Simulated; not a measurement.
# Si2Cu4NiS7, r2SCAN: a self-consistent calculation at fixed positions

Program: an electronic-structure code (development build), plane waves with its own PAW datasets. The cell is a crystal's, with a point defect. It was generated, and needn't be a real material.

## Input

Lengths are in Å, energies in eV and positions fractional. Keys for the starting density, mixing and convergence are left out.

```yaml
crystal:
  lattice:
    - [0.009328, 5.213003, -0.000342]
    - [5.670106, -2.596361, -0.00282]
    - [1.22045, 0.002692, -7.933094]
  atoms:
    - { symbol: Si, position: [0.727672, 0.412597, 0.840492] }
    - { symbol: Cu, position: [0.341422, 0.591565, 0.13418] }
    - { symbol: Ni, position: [0.974645, 0.937017, 0.009524] }
    - { symbol: Cu, position: [0.144824, 0.229422, 0.579043] }
    - { symbol: Cu, position: [0.867568, 0.720845, 0.460524] }
    - { symbol: Si, position: [0.44117, 0.800971, 0.729419] }
    - { symbol: Cu, position: [0.581861, 0.138298, 0.299441] }
    - { symbol: S, position: [0.088637, 0.562971, 0.650851] }
    - { symbol: S, position: [0.493781, 0.407976, 0.341917] }
    - { symbol: S, position: [0.377539, 0.150117, 0.803571] }
    - { symbol: S, position: [0.220987, 0.862868, 0.233075] }
    - { symbol: S, position: [0.616928, 0.718282, 0.883244] }
    - { symbol: S, position: [0.889698, 0.277374, 0.070719] }
    - { symbol: S, position: [0.719751, 0.971493, 0.493837] }
kpoints:
  mp_grid: { grid: [4, 3, 3], shift: [0.5, 0.5, 0.5] }
magnetization:
  spin_polarized: false
scf:
  occupations: { method: fermi_dirac }
  lower_state_search: "off"
hamiltonian:
  pseudopotentials: { kind: paw }
  xc: r2scan
total_charge: 1
basis:
  ecutwfc: 500
```

## Result

- Free energy: -39998.0671 eV per cell, -2857.0048 eV per atom (its zero depends on the PAW datasets)
- Energy extrapolated to zero smearing: -39997.9332 eV per cell
- Valence electrons: 143
- k-points at the start of the run: 18
- Spin: not polarised

Electrons near each atom are the smooth valence density's integral over a sphere (radii in Å: Si 1.40, Cu 1.40, Ni 1.38, S 1.32). The spheres may overlap, only waves up to 11 Å⁻¹ are summed, and the values aren't ionic charges.

| Atom | Electrons |
|---|---|
| Si 1 | 3.97 |
| Cu 2 | 18.64 |
| Ni 3 | 17.55 |
| Cu 4 | 18.58 |
| Cu 5 | 18.87 |
| Si 6 | 4.79 |
| Cu 7 | 19.56 |
| S 8 | 5.71 |
| S 9 | 5.61 |
| S 10 | 5.64 |
| S 11 | 5.49 |
| S 12 | 6.12 |
| S 13 | 5.39 |
| S 14 | 5.80 |

Long-wave Fourier components of the smooth valence density, as its integral over the cell times exp(-iG·r), in electrons:

| h k l | d, Å | Re | Im |
|---|---|---|---|
| 0 0 1 | 7.932 | -8.85 | -21.2 |
| 0 1 0 | 5.608 | 9.91 | 3.25 |
| 0 1 1 | 4.949 | 6.20 | 11.1 |
| 1 0 0 | 4.734 | 7.41 | -2.62 |
| 1 -1 0 | 4.721 | 19.6 | 2.63 |
| 0 1 -1 | 4.282 | -2.78 | 12.3 |
| 1 0 1 | 4.186 | 0.35 | 10.6 |
| 1 -1 -1 | 4.176 | -0.13 | -4.09 |
| 0 0 2 | 3.966 | 17.8 | -10.6 |
| 1 0 -1 | 3.954 | -10.5 | -26.6 |
| 1 -1 1 | 3.947 | -5.21 | 28.8 |
| 0 1 2 | 3.500 | 2.84 | 30.8 |
| 1 0 2 | 3.142 | 8.19 | -4.22 |
| 1 -1 -2 | 3.137 | 7.70 | 8.38 |

This state isn't known to be the ground state.
